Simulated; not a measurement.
# Ag12Pr, PBE: a self-consistent calculation at fixed positions

Program: an electronic-structure code (development build), plane waves with its own PAW datasets. The cell is a known structure type with other elements put in, then strained and with its atoms displaced. It was generated, and needn't be a real material.

## Input

Lengths are in Å, energies in eV and positions fractional. Keys for the starting density, mixing and convergence are left out.

```yaml
crystal:
  lattice:
    - [0.094757, 0.050429, 6.712373]
    - [5.645835, -5.539383, 3.39451]
    - [5.562977, 5.551283, -3.230666]
  atoms:
    - { symbol: Ag, position: [0.49748, 0.985979, 0.48321] }
    - { symbol: Ag, position: [0.495962, 0.497793, 0.995411] }
    - { symbol: Ag, position: [0.037459, 0.010781, 0.505651] }
    - { symbol: Ag, position: [0.983701, 0.514205, 0.98841] }
    - { symbol: Ag, position: [0.510815, 0.770853, 0.774437] }
    - { symbol: Ag, position: [0.267984, 0.214347, 0.775603] }
    - { symbol: Ag, position: [0.490851, 0.229729, 0.217836] }
    - { symbol: Ag, position: [0.736854, 0.777861, 0.255247] }
    - { symbol: Ag, position: [0.991999, 0.363199, 0.357088] }
    - { symbol: Ag, position: [0.372494, 0.635036, 0.344093] }
    - { symbol: Ag, position: [0.006465, 0.642881, 0.633874] }
    - { symbol: Ag, position: [0.656026, 0.365614, 0.635168] }
    - { symbol: Pr, position: [0.005416, 0.025247, 0.012756] }
kpoints:
  mp_grid: { grid: [3, 3, 3], shift: [0.0, 0.0, 0.0] }
magnetization:
  spin_polarized: false
scf:
  occupations: { method: fermi_dirac }
  lower_state_search: "off"
hamiltonian:
  pseudopotentials: { kind: paw }
  xc: pbe
basis:
  ecutwfc: 420
```

## Result

- Free energy: -98012.2769 eV per cell, -7539.4059 eV per atom (its zero depends on the PAW datasets)
- Energy extrapolated to zero smearing: -98011.8510 eV per cell
- Valence electrons: 241
- k-points at the start of the run: 14
- Spin: not polarised

Electrons near each atom are the smooth valence density's integral over a sphere (radii in Å: Ag 1.40, Pr 1.40). The spheres may overlap, only waves up to 11 Å⁻¹ are summed, and the values aren't ionic charges.

| Atom | Electrons |
|---|---|
| Ag 1 | 17.80 |
| Ag 2 | 17.78 |
| Ag 3 | 17.79 |
| Ag 4 | 17.78 |
| Ag 5 | 17.79 |
| Ag 6 | 17.79 |
| Ag 7 | 17.78 |
| Ag 8 | 17.80 |
| Ag 9 | 17.78 |
| Ag 10 | 17.78 |
| Ag 11 | 17.78 |
| Ag 12 | 17.77 |
| Pr 13 | 10.23 |

Long-wave Fourier components of the smooth valence density, as its integral over the cell times exp(-iG·r), in electrons:

| h k l | d, Å | Re | Im |
|---|---|---|---|
| 0 0 1 | 7.907 | -25.0 | -2.47 |
| 0 1 0 | 7.893 | -23.8 | 0.59 |
| 1 1 0 | 5.831 | -17.9 | -11.3 |
| 1 0 0 | 5.787 | -15.2 | -0.97 |
| 1 1 -1 | 5.709 | -16.8 | 6.92 |
| 1 0 -1 | 5.685 | -17.1 | -4.43 |
| 0 1 1 | 5.603 | -28.6 | -5.32 |
| 0 1 -1 | 5.570 | -28.7 | -2.92 |
| 1 1 1 | 4.078 | 13.2 | 6.52 |
| 1 0 1 | 4.057 | 4.84 | 2.88 |
| 1 2 0 | 4.047 | -1.72 | -11.3 |
| 1 -1 0 | 4.003 | 9.16 | -4.33 |
| 1 2 -1 | 3.999 | 9.25 | 7.15 |
| 1 -1 -1 | 3.974 | 5.41 | 0.74 |

This state isn't known to be the ground state.
